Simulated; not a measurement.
# Ta4S8Al, r2SCAN: a self-consistent calculation at fixed positions

Program: an electronic-structure code (development build), plane waves with its own PAW datasets. The cell is a known structure type with other elements put in, at an estimated volume, with no exact symmetry. It was generated, and needn't be a real material.

## Input

Lengths are in Å, energies in eV and positions fractional. Keys for the starting density, mixing and convergence are left out.

```yaml
crystal:
  lattice:
    - [6.55453551, 0.05687728, 0.12135931]
    - [3.28958268, 6.04460004, -0.18620248]
    - [3.35605147, 1.78607822, 5.65754067]
  atoms:
    - { symbol: Ta, position: [0.402949, 0.406334, 0.393809] }
    - { symbol: S, position: [0.637877, 0.638169, 0.61967] }
    - { symbol: S, position: [0.640142, 0.637282, 0.097731] }
    - { symbol: S, position: [0.081415, 0.655173, 0.65506] }
    - { symbol: S, position: [0.635839, 0.111255, 0.638352] }
    - { symbol: Al, position: [0.998372, 0.985739, 0.009924] }
    - { symbol: S, position: [0.138185, 0.146642, 0.597392] }
    - { symbol: S, position: [0.601817, 0.146174, 0.144042] }
    - { symbol: S, position: [0.155958, 0.599734, 0.138231] }
    - { symbol: S, position: [0.134977, 0.136553, 0.134269] }
    - { symbol: Ta, position: [0.404737, 0.395361, 0.812841] }
    - { symbol: Ta, position: [0.824295, 0.401201, 0.399508] }
    - { symbol: Ta, position: [0.409709, 0.810479, 0.397923] }
kpoints:
  mp_grid: { grid: [4, 3, 3], shift: [0.5, 0.5, 0.5] }
magnetization:
  spin_polarized: false
scf:
  occupations: { method: fermi_dirac }
  lower_state_search: "off"
hamiltonian:
  pseudopotentials: { kind: paw }
  xc: r2scan
basis:
  ecutwfc: 500
```

## Result

- Free energy: -47577.4515 eV per cell, -3659.8040 eV per atom (its zero depends on the PAW datasets)
- Energy extrapolated to zero smearing: -47577.3855 eV per cell
- Valence electrons: 103
- k-points at the start of the run: 18
- Spin: not polarised

Electrons near each atom are the smooth valence density's integral over a sphere (radii in Å: Ta 1.40, S 1.32, Al 1.40). The spheres may overlap, only waves up to 11 Å⁻¹ are summed, and the values aren't ionic charges.

| Atom | Electrons |
|---|---|
| Ta 1 | 11.69 |
| S 2 | 5.99 |
| S 3 | 5.75 |
| S 4 | 5.62 |
| S 5 | 5.78 |
| Al 6 | 2.56 |
| S 7 | 5.60 |
| S 8 | 5.69 |
| S 9 | 5.68 |
| S 10 | 5.61 |
| Ta 11 | 11.70 |
| Ta 12 | 11.82 |
| Ta 13 | 11.70 |

Long-wave Fourier components of the smooth valence density, as its integral over the cell times exp(-iG·r), in electrons:

| h k l | d, Å | Re | Im |
|---|---|---|---|
| 0 1 0 | 5.814 | -20.3 | -8.78 |
| 0 0 1 | 5.662 | -19.4 | -9.44 |
| 1 1 1 | 5.452 | -18.0 | 10.9 |
| 1 0 0 | 5.312 | -19.2 | -7.57 |
| 1 0 1 | 4.903 | 7.73 | -0.66 |
| 1 1 0 | 4.807 | 8.15 | -0.56 |
| 0 1 1 | 4.715 | 8.24 | 0.24 |
| 0 1 -1 | 3.614 | 3.42 | -0.82 |
| 1 2 1 | 3.433 | 2.98 | -1.26 |
| 1 1 2 | 3.402 | 2.61 | -3.67 |
| 1 -1 0 | 3.395 | 3.59 | 0.03 |
| 1 0 -1 | 3.303 | 3.19 | -1.49 |
| 2 1 1 | 3.276 | 2.39 | -1.07 |
| 1 -1 1 | 3.033 | 8.03 | 8.07 |

This state isn't known to be the ground state.
